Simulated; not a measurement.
# Lu3Sr4Cu4S12, a composed functional: a self-consistent calculation at fixed positions

Program: an electronic-structure code (development build), plane waves with its own PAW datasets. The cell is a crystal's, with a point defect. It was generated, and needn't be a real material.

## Input

Lengths are in Å, energies in eV and positions fractional. Keys for the starting density, mixing and convergence are left out.

```yaml
crystal:
  lattice:
    - [7.589001, 0.024381, -0.04069]
    - [1.877067, -6.333715, -0.007794]
    - [0.052126, 0.003681, -9.791878]
  atoms:
    - { symbol: Lu, position: [0.990734, 0.961651, 0.02436] }
    - { symbol: Lu, position: [0.010816, 0.961543, 0.443322] }
    - { symbol: Lu, position: [0.48332, 0.994569, 0.497266] }
    - { symbol: Sr, position: [0.374892, 0.453282, 0.747791] }
    - { symbol: Sr, position: [0.875589, 0.479378, 0.752027] }
    - { symbol: Sr, position: [0.104829, 0.532431, 0.238668] }
    - { symbol: Sr, position: [0.597255, 0.487682, 0.227539] }
    - { symbol: Cu, position: [0.1987, 0.080897, 0.769422] }
    - { symbol: Cu, position: [0.766028, 0.022143, 0.744686] }
    - { symbol: Cu, position: [0.26131, 0.949003, 0.238204] }
    - { symbol: Cu, position: [0.739322, 0.978966, 0.231003] }
    - { symbol: S, position: [0.187643, 0.288496, 0.917003] }
    - { symbol: S, position: [0.672143, 0.295201, 0.929666] }
    - { symbol: S, position: [0.365381, 0.673447, 0.438199] }
    - { symbol: S, position: [0.833982, 0.7001, 0.427038] }
    - { symbol: S, position: [0.353903, 0.731478, 0.094195] }
    - { symbol: S, position: [0.829055, 0.709862, 0.080485] }
    - { symbol: S, position: [0.187627, 0.257599, 0.565429] }
    - { symbol: S, position: [0.686055, 0.218355, 0.607563] }
    - { symbol: S, position: [0.019167, 0.847602, 0.757264] }
    - { symbol: S, position: [0.52007, 0.910497, 0.736343] }
    - { symbol: S, position: [0.435655, 0.157103, 0.251738] }
    - { symbol: S, position: [0.952264, 0.11741, 0.233293] }
kpoints:
  mp_grid: { grid: [3, 3, 2], shift: [0.5, 0.0, 0.0] }
magnetization:
  spin_polarized: false
scf:
  occupations: { method: fermi_dirac }
  lower_state_search: "off"
hamiltonian:
  pseudopotentials: { kind: paw }
  xc: { exchange: { b88: 0.61, rpw86: 0.39 }, correlation: pbesol }
basis:
  ecutwfc: 420
```

## Result

- Free energy: -96241.1028 eV per cell, -4184.3958 eV per atom (its zero depends on the PAW datasets)
- Energy extrapolated to zero smearing: -96240.9234 eV per cell
- Valence electrons: 263
- k-points at the start of the run: 10
- Spin: not polarised

Electrons near each atom are the smooth valence density's integral over a sphere (radii in Å: Lu 1.40, Sr 1.40, Cu 1.40, S 1.32). The spheres may overlap, only waves up to 11 Å⁻¹ are summed, and the values aren't ionic charges.

| Atom | Electrons |
|---|---|
| Lu 1 | 23.20 |
| Lu 2 | 23.11 |
| Lu 3 | 23.13 |
| Sr 4 | 8.17 |
| Sr 5 | 8.10 |
| Sr 6 | 8.18 |
| Sr 7 | 8.24 |
| Cu 8 | 19.14 |
| Cu 9 | 19.85 |
| Cu 10 | 19.31 |
| Cu 11 | 19.09 |
| S 12 | 5.63 |
| S 13 | 5.32 |
| S 14 | 5.42 |
| S 15 | 5.46 |
| S 16 | 5.69 |
| S 17 | 5.57 |
| S 18 | 5.49 |
| S 19 | 5.96 |
| S 20 | 5.76 |
| S 21 | 5.50 |
| S 22 | 5.56 |
| S 23 | 6.01 |

Long-wave Fourier components of the smooth valence density, as its integral over the cell times exp(-iG·r), in electrons:

| h k l | d, Å | Re | Im |
|---|---|---|---|
| 0 0 1 | 9.791 | -15.3 | -11.7 |
| 1 0 0 | 7.283 | 25.8 | -1.86 |
| 0 1 0 | 6.340 | 108 | 4.68 |
| 1 0 1 | 5.873 | 21.6 | 3.77 |
| 1 0 -1 | 5.815 | 26.4 | 5.22 |
| 1 1 0 | 5.629 | 20.9 | 12.0 |
| 0 1 -1 | 5.323 | -47.4 | 8.55 |
| 0 1 1 | 5.320 | 10.9 | -11.0 |
| 1 1 1 | 4.896 | 23.6 | -10.7 |
| 0 0 2 | 4.896 | -35.5 | -1.13 |
| 1 1 -1 | 4.864 | 21.5 | 15.7 |
| 1 -1 0 | 4.229 | 26.4 | -7.08 |
| 1 0 2 | 4.083 | 18.2 | 6.86 |
| 1 0 -2 | 4.043 | 0.37 | -12.4 |

This state isn't known to be the ground state.
